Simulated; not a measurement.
# Rb2F6V2, a composed functional +U: a self-consistent calculation at fixed positions

Program: an electronic-structure code (development build), plane waves with its own PAW datasets. The cell matches entry 4344528 of the Crystallography Open Database, at 0.961 times its volume per atom.

## Input

Lengths are in Å, energies in eV and positions fractional. Keys for the starting density, mixing and convergence are left out.

```yaml
crystal:
  lattice:
    - [4.12754581, 0.0, 4.12754581]
    - [0.0, 4.12754581, 0.0]
    - [4.12754581, 0.0, -4.12754581]
  atoms:
    - { symbol: Rb, position: [0.0, 0.0, 0.0], spin: 0.0 }
    - { symbol: Rb, position: [0.5, 0.0, 0.5], spin: 0.0 }
    - { symbol: F, position: [0.25, 0.5, 0.25], spin: 0.0 }
    - { symbol: F, position: [0.75, 0.5, 0.75], spin: 0.0 }
    - { symbol: F, position: [0.25, 0.5, 0.75], spin: 0.0 }
    - { symbol: F, position: [0.75, 0.5, 0.25], spin: 0.0 }
    - { symbol: F, position: [0.0, 0.0, 0.5], spin: 0.0 }
    - { symbol: F, position: [0.5, 0.0, 0.0], spin: 0.0 }
    - { symbol: V, position: [0.0, 0.5, 0.5], spin: 2.0 }
    - { symbol: V, position: [0.5, 0.5, 0.0], spin: -2.0 }
kpoints:
  mp_grid: { grid: [3, 4, 3], shift: [0.0, 0.5, 0.0] }
magnetization:
  spin_polarized: true
scf:
  occupations: { method: fermi_dirac, width: 0.0734 }
hamiltonian:
  pseudopotentials: { kind: paw }
  xc:
    exchange: { pbe: { weight: 1.0, kappa: 0.805, mu: 0.2405 } }
    correlation: { pbesol: 1.0 }
  hubbard:
    projectors: all-electron-ortho-atomic
    sites: [{ species: V, l: d, u_eff: 2.62 }]
basis:
  ecutwfc: 420
```

## Result

- Free energy: -17297.2797 eV per cell, -1729.7280 eV per atom (its zero depends on the PAW datasets)
- Energy extrapolated to zero smearing: -17297.2797 eV per cell
- Valence electrons: 86
- k-points at the start of the run: 6
- Spin: collinear
- Total spin moment of the cell: about 0.0 μB

Electrons near each atom are the smooth valence density's integral over a sphere (radii in Å: Rb 1.40, F 0.96, V 1.40). The spheres may overlap, only waves up to 11 Å⁻¹ are summed, and the values aren't ionic charges. The spin moments are the program's own, from other spheres that don't overlap.

| Atom | Electrons | Spin moment, μB |
|---|---|---|
| Rb 1 | 7.50 | 0.00 |
| Rb 2 | 7.50 | 0.00 |
| F 3 | 6.76 | 0.00 |
| F 4 | 6.76 | 0.00 |
| F 5 | 6.76 | 0.00 |
| F 6 | 6.76 | 0.00 |
| F 7 | 6.76 | 0.03 |
| F 8 | 6.76 | -0.03 |
| V 9 | 12.36 | 2.23 |
| V 10 | 12.36 | -2.23 |

Long-wave Fourier components of the smooth valence density, as its integral over the cell times exp(-iG·r), in electrons:

| h k l | d, Å | Re | Im |
|---|---|---|---|
| 0 1 0 | 4.128 | -20.8 | 0.00 |
| 1 0 1 | 4.128 | -20.8 | 0.00 |
| 1 0 -1 | 4.128 | -20.8 | 0.00 |
| 0 0 2 | 2.919 | 13.6 | 0.00 |
| 1 1 1 | 2.919 | 13.6 | 0.00 |
| 1 1 -1 | 2.919 | 13.6 | 0.00 |
| 1 -1 1 | 2.919 | 13.6 | 0.00 |
| 1 -1 -1 | 2.919 | 13.6 | 0.00 |
| 2 0 0 | 2.919 | 13.6 | 0.00 |
| 0 1 2 | 2.383 | 20.1 | 0.00 |
| 0 1 -2 | 2.383 | 20.1 | 0.00 |
| 2 1 0 | 2.383 | 20.1 | 0.00 |
| 2 -1 0 | 2.383 | 20.1 | 0.00 |
| 0 2 0 | 2.064 | 41.0 | 0.00 |

This state isn't known to be the ground state.
